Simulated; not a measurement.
# InS3, B3LYP5: a self-consistent calculation at fixed positions

Program: an electronic-structure code (development build), plane waves with its own PAW datasets. The system is an isolated atom, molecule or cluster in a periodic box.

## Input

Lengths are in Å, energies in eV and positions fractional. Keys for the starting density, mixing and convergence are left out.

```yaml
crystal:
  lattice:
    - [15.551483, 0.0, 0.0]
    - [0.0, 15.551483, 0.0]
    - [0.0, 0.0, 15.551483]
  atoms:
    - { symbol: In, position: [0.5, 0.5, 0.5] }
    - { symbol: S, position: [0.650573244, 0.5, 0.5] }
    - { symbol: S, position: [0.424713378, 0.630400254, 0.5] }
    - { symbol: S, position: [0.424713378, 0.369599746, 0.5] }
kpoints:
  mp_grid: { grid: [1, 1, 1], shift: [0, 0, 0] }
magnetization:
  spin_polarized: false
scf:
  occupations: { method: gaussian, width: 0.0805 }
hamiltonian:
  pseudopotentials: { kind: paw }
  xc: b3lyp5
basis:
  ecutwfc: 420
```

## Result

- Free energy: -8317.2455 eV per cell, -2079.3114 eV per atom (its zero depends on the PAW datasets)
- Valence electrons: 31
- k-points at the start of the run: 1
- Spin: not polarised

Electrons near each atom are the smooth valence density's integral over a sphere (radii in Å: In 1.40, S 1.32). The spheres may overlap, only waves up to 11 Å⁻¹ are summed, and the values aren't ionic charges.

| Atom | Electrons |
|---|---|
| In 1 | 11.63 |
| S 2 | 5.01 |
| S 3 | 5.01 |
| S 4 | 5.01 |

Long-wave Fourier components of the smooth valence density, as its integral over the cell times exp(-iG·r), in electrons:

| h k l | d, Å | Re | Im |
|---|---|---|---|
| 0 0 1 | 15.552 | -30.0 | 0.00 |
| 0 1 0 | 15.552 | -26.4 | 0.00 |
| 1 0 0 | 15.552 | -26.3 | -0.62 |
| 0 1 1 | 10.997 | 25.6 | 0.00 |
| 0 1 -1 | 10.997 | 25.6 | 0.00 |
| 1 0 1 | 10.997 | 25.5 | 0.60 |
| 1 0 -1 | 10.997 | 25.5 | 0.60 |
| 1 1 0 | 10.997 | 22.4 | -1.07 |
| 1 -1 0 | 10.997 | 22.4 | -1.07 |
| 1 1 1 | 8.979 | -21.7 | 1.03 |
| 1 1 -1 | 8.979 | -21.7 | 1.03 |
| 1 -1 1 | 8.979 | -21.7 | 1.03 |
| 1 -1 -1 | 8.979 | -21.7 | 1.03 |
| 0 0 2 | 7.776 | 27.4 | 0.00 |

This state isn't known to be the ground state.
